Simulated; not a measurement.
# TmB2Os2, PBE: a self-consistent calculation at fixed positions

Program: an electronic-structure code (development build), plane waves with its own PAW datasets. The cell is a known structure type with other elements put in, then strained and with its atoms displaced. It was generated, and needn't be a real material.

## Input

Lengths are in Å, energies in eV and positions fractional. Keys for the starting density, mixing and convergence are left out.

```yaml
crystal:
  lattice:
    - [-0.002501, 3.881952, 0.005475]
    - [3.821769, -0.002501, -0.010579]
    - [1.921975, 1.933339, -4.498459]
  atoms:
    - { symbol: Tm, position: [0.989484, 0.003515, 0.027864] }
    - { symbol: B, position: [0.347708, 0.378926, 0.238858] }
    - { symbol: B, position: [0.605893, 0.640378, 0.719209] }
    - { symbol: Os, position: [0.753819, 0.302446, 0.474462] }
    - { symbol: Os, position: [0.297207, 0.748224, 0.491037] }
kpoints:
  mp_grid: { grid: [5, 5, 4], shift: [0.5, 0.5, 0.0] }
magnetization:
  spin_polarized: false
scf:
  occupations: { method: fermi_dirac }
  lower_state_search: "off"
hamiltonian:
  pseudopotentials: { kind: paw }
  xc: pbe
basis:
  ecutwfc: 420
```

## Result

- Free energy: -35992.2793 eV per cell, -7198.4559 eV per atom (its zero depends on the PAW datasets)
- Energy extrapolated to zero smearing: -35992.0899 eV per cell
- Valence electrons: 61
- k-points at the start of the run: 51
- Spin: not polarised

Electrons near each atom are the smooth valence density's integral over a sphere (radii in Å: Tm 1.40, B 1.15, Os 1.40). The spheres may overlap, only waves up to 11 Å⁻¹ are summed, and the values aren't ionic charges.

| Atom | Electrons |
|---|---|
| Tm 1 | 21.09 |
| B 2 | 3.00 |
| B 3 | 3.22 |
| Os 4 | 15.41 |
| Os 5 | 15.44 |

Long-wave Fourier components of the smooth valence density, as its integral over the cell times exp(-iG·r), in electrons:

| h k l | d, Å | Re | Im |
|---|---|---|---|
| 0 0 1 | 4.496 | -5.98 | -6.02 |
| 1 0 0 | 3.568 | 12.0 | 1.27 |
| 1 0 1 | 3.560 | 18.9 | -2.76 |
| 0 1 1 | 3.524 | 17.0 | -3.68 |
| 0 1 0 | 3.510 | 11.3 | 0.34 |
| 1 -1 0 | 2.725 | 1.50 | 1.87 |
| 1 1 1 | 2.722 | 1.02 | 2.11 |
| 1 0 -1 | 2.376 | 15.5 | 2.94 |
| 1 0 2 | 2.369 | 10.9 | -3.39 |
| 0 1 2 | 2.365 | 12.9 | -4.65 |
| 0 1 -1 | 2.352 | 17.4 | 1.00 |
| 1 -1 -1 | 2.337 | 25.4 | 1.99 |
| 1 1 2 | 2.330 | 25.6 | -5.41 |
| 1 1 0 | 2.326 | 25.5 | -3.65 |

This state isn't known to be the ground state.
